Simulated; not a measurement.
# F2Se2Ho2, PBE: a self-consistent calculation at fixed positions

Program: an electronic-structure code (development build), plane waves with its own PAW datasets. The cell is a known structure type with other elements put in, then strained and with its atoms displaced. It was generated, and needn't be a real material.

## Input

Lengths are in Å, energies in eV and positions fractional. Keys for the starting density, mixing and convergence are left out.

```yaml
crystal:
  lattice:
    - [3.954253, -0.081579, 0.017178]
    - [-0.081579, 3.975261, -0.005657]
    - [0.031114, -0.010247, 7.21252]
  atoms:
    - { symbol: F, position: [0.791779, 0.262616, 0.979652] }
    - { symbol: F, position: [0.256318, 0.736541, 0.016562] }
    - { symbol: Se, position: [0.23463, 0.276144, 0.66658] }
    - { symbol: Se, position: [0.747236, 0.714114, 0.356675] }
    - { symbol: Ho, position: [0.228517, 0.288244, 0.225959] }
    - { symbol: Ho, position: [0.746618, 0.73105, 0.781579] }
kpoints:
  mp_grid: { grid: [5, 5, 3], shift: [0.0, 0.5, 0.0] }
magnetization:
  spin_polarized: false
scf:
  occupations: { method: fermi_dirac }
  lower_state_search: "off"
hamiltonian:
  pseudopotentials: { kind: paw }
  xc: pbe
basis:
  ecutwfc: 420
```

## Result

- Free energy: -35198.4064 eV per cell, -5866.4011 eV per atom (its zero depends on the PAW datasets)
- Energy extrapolated to zero smearing: -35197.7086 eV per cell
- Valence electrons: 88
- k-points at the start of the run: 38
- Spin: not polarised

Electrons near each atom are the smooth valence density's integral over a sphere (radii in Å: F 0.96, Se 1.40, Ho 1.40). The spheres may overlap, only waves up to 11 Å⁻¹ are summed, and the values aren't ionic charges.

| Atom | Electrons |
|---|---|
| F 1 | 6.70 |
| F 2 | 6.70 |
| Se 3 | 15.05 |
| Se 4 | 15.07 |
| Ho 5 | 18.82 |
| Ho 6 | 18.82 |

Long-wave Fourier components of the smooth valence density, as the integral over the cell of the density times exp(-iG·r), in electrons:

| h k l | d, Å | Re | Im |
|---|---|---|---|
| 0 0 1 | 7.212 | 3.27 | 1.23 |
| 0 1 0 | 3.973 | -11.6 | 0.20 |
| 1 0 0 | 3.952 | 4.15 | 0.00 |
| 0 0 2 | 3.606 | -25.7 | 2.92 |
| 0 1 -1 | 3.483 | 8.77 | -2.75 |
| 1 0 1 | 3.478 | -9.64 | -1.88 |
| 0 1 1 | 3.476 | -7.17 | 1.58 |
| 1 0 -1 | 3.453 | 11.7 | -0.06 |
| 1 -1 0 | 2.861 | 35.1 | 5.71 |
| 1 1 0 | 2.746 | -35.2 | -3.73 |
| 1 0 2 | 2.675 | -30.0 | 1.53 |
| 0 1 -2 | 2.674 | 28.9 | 3.39 |
| 1 -1 1 | 2.667 | -15.1 | 3.29 |
| 0 1 2 | 2.667 | -19.3 | 2.42 |

This state isn't known to be the ground state. Spin polarisation was switched off, and a magnetic state may lie much lower.
